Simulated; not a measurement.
# Nd2Co2F8, r2SCAN: a self-consistent calculation at fixed positions

Program: an electronic-structure code (development build), plane waves with its own PAW datasets. The cell is a known structure type with other elements put in, at an estimated volume. It was generated, and needn't be a real material.

## Input

Lengths are in Å, energies in eV and positions fractional. Keys for the starting density, mixing and convergence are left out.

```yaml
crystal:
  lattice:
    - [5.850994, 0.0, 0.0]
    - [0.0, 5.006794, 0.0]
    - [-2.45012, 0.0, 5.440597]
  atoms:
    - { symbol: Nd, position: [0.5, 0.5, 0.0] }
    - { symbol: Nd, position: [0.5, 0.0, 0.5] }
    - { symbol: Co, position: [0.0, 0.0, 0.0] }
    - { symbol: Co, position: [0.0, 0.5, 0.5] }
    - { symbol: F, position: [0.8532, 0.7924, 0.6668] }
    - { symbol: F, position: [0.1468, 0.2924, 0.8332] }
    - { symbol: F, position: [0.1468, 0.2076, 0.3332] }
    - { symbol: F, position: [0.8532, 0.7076, 0.1668] }
    - { symbol: F, position: [0.3249, 0.6844, 0.6239] }
    - { symbol: F, position: [0.6751, 0.1844, 0.8761] }
    - { symbol: F, position: [0.6751, 0.3156, 0.3761] }
    - { symbol: F, position: [0.3249, 0.8156, 0.1239] }
kpoints:
  mp_grid: { grid: [4, 4, 4], shift: [0.0, 0.5, 0.5] }
magnetization:
  spin_polarized: false
scf:
  occupations: { method: gaussian, width: 0.0487 }
hamiltonian:
  pseudopotentials: { kind: paw }
  xc: r2scan
basis:
  ecutwfc: 500
```

## Result

- Free energy: -31433.7754 eV per cell, -2619.4813 eV per atom (its zero depends on the PAW datasets)
- Energy extrapolated to zero smearing: -31433.7633 eV per cell
- Valence electrons: 118
- k-points at the start of the run: 32 (the crystal's symmetry wasn't imposed)
- Spin: not polarised

Electrons near each atom are the smooth valence density's integral over a sphere (radii in Å: Nd 1.40, Co 1.39, F 0.96). The spheres may overlap, only waves up to 11 Å⁻¹ are summed, and the values aren't ionic charges.

| Atom | Electrons |
|---|---|
| Nd 1 | 11.90 |
| Nd 2 | 11.90 |
| Co 3 | 16.71 |
| Co 4 | 16.71 |
| F 5 | 6.77 |
| F 6 | 6.77 |
| F 7 | 6.77 |
| F 8 | 6.77 |
| F 9 | 6.83 |
| F 10 | 6.82 |
| F 11 | 6.83 |
| F 12 | 6.82 |

Long-wave Fourier components of the smooth valence density, as its integral over the cell times exp(-iG·r), in electrons:

| h k l | d, Å | Re | Im |
|---|---|---|---|
| 1 0 0 | 5.335 | 13.5 | 0.00 |
| 0 1 1 | 3.684 | 14.6 | 0.00 |
| 0 1 -1 | 3.684 | 14.6 | 0.00 |
| 1 1 0 | 3.651 | 1.05 | 0.00 |
| 1 -1 0 | 3.651 | -1.06 | 0.00 |
| 1 1 -1 | 3.524 | 48.1 | 0.00 |
| 1 -1 -1 | 3.524 | 48.1 | 0.00 |
| 1 0 1 | 3.207 | 0.02 | 0.00 |
| 1 0 -2 | 2.966 | 9.52 | 0.00 |
| 2 0 -1 | 2.914 | 0.02 | 0.00 |
| 0 0 2 | 2.720 | 25.6 | 0.00 |
| 1 1 1 | 2.701 | 22.3 | 0.00 |
| 1 -1 1 | 2.701 | 22.3 | 0.00 |
| 2 0 0 | 2.667 | 17.6 | 0.00 |

This state isn't known to be the ground state.
